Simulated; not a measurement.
# K2F2Zn2Sb2, a composed functional: a self-consistent calculation at fixed positions

Program: an electronic-structure code (development build), plane waves with its own PAW datasets. The cell is a known structure type with other elements put in, then strained and with its atoms displaced. It was generated, and needn't be a real material.

## Input

Lengths are in Å, energies in eV and positions fractional. Keys for the starting density, mixing and convergence are left out.

```yaml
crystal:
  lattice:
    - [4.46442, 0.000766, -0.000334]
    - [0.000766, 4.468892, 0.002293]
    - [-0.000735, 0.005052, 9.840266]
  atoms:
    - { symbol: K, position: [0.742135, 0.741215, 0.374995] }
    - { symbol: K, position: [0.25229, 0.252554, 0.659022] }
    - { symbol: F, position: [0.231378, 0.752824, 0.491235] }
    - { symbol: F, position: [0.747563, 0.255231, 0.510702] }
    - { symbol: Zn, position: [0.229814, 0.717324, 0.005631] }
    - { symbol: Zn, position: [0.762028, 0.217339, 0.991635] }
    - { symbol: Sb, position: [0.28525, 0.244055, 0.177042] }
    - { symbol: Sb, position: [0.705449, 0.771442, 0.823562] }
kpoints:
  mp_grid: { grid: [4, 4, 2], shift: [0.0, 0.0, 0.0] }
magnetization:
  spin_polarized: false
scf:
  occupations: { method: fermi_dirac }
  lower_state_search: "off"
hamiltonian:
  pseudopotentials: { kind: paw }
  xc: { exchange: r2scan, correlation: pbe }
basis:
  ecutwfc: 500
```

## Result

- Free energy: -24354.8569 eV per cell, -3044.3571 eV per atom (its zero depends on the PAW datasets)
- Energy extrapolated to zero smearing: -24354.7943 eV per cell
- Valence electrons: 86
- k-points at the start of the run: 20
- Spin: not polarised

Electrons near each atom are the smooth valence density's integral over a sphere (radii in Å: K 1.40, F 0.96, Zn 1.40, Sb 1.40). The spheres may overlap, only waves up to 11 Å⁻¹ are summed, and the values aren't ionic charges.

| Atom | Electrons |
|---|---|
| K 1 | 7.89 |
| K 2 | 7.84 |
| F 3 | 6.69 |
| F 4 | 6.69 |
| Zn 5 | 11.06 |
| Zn 6 | 11.09 |
| Sb 7 | 12.96 |
| Sb 8 | 13.03 |

Long-wave Fourier components of the smooth valence density, as its integral over the cell times exp(-iG·r), in electrons:

| h k l | d, Å | Re | Im |
|---|---|---|---|
| 0 0 1 | 9.840 | 11.0 | 1.37 |
| 0 0 2 | 4.920 | 16.5 | 0.92 |
| 0 1 0 | 4.469 | 1.40 | -0.07 |
| 1 0 0 | 4.464 | -3.44 | -0.05 |
| 0 1 1 | 4.071 | -6.78 | 0.20 |
| 0 1 -1 | 4.067 | 9.24 | -2.30 |
| 1 0 -1 | 4.066 | 9.89 | -0.62 |
| 1 0 1 | 4.065 | -11.6 | -1.53 |
| 0 1 2 | 3.310 | -26.7 | 3.33 |
| 1 0 -2 | 3.307 | 30.6 | 3.01 |
| 0 1 -2 | 3.306 | 24.6 | 1.48 |
| 1 0 2 | 3.306 | -20.1 | 1.86 |
| 0 0 3 | 3.280 | -3.54 | -2.35 |
| 1 1 0 | 3.159 | -0.49 | 4.39 |

This state isn't known to be the ground state.
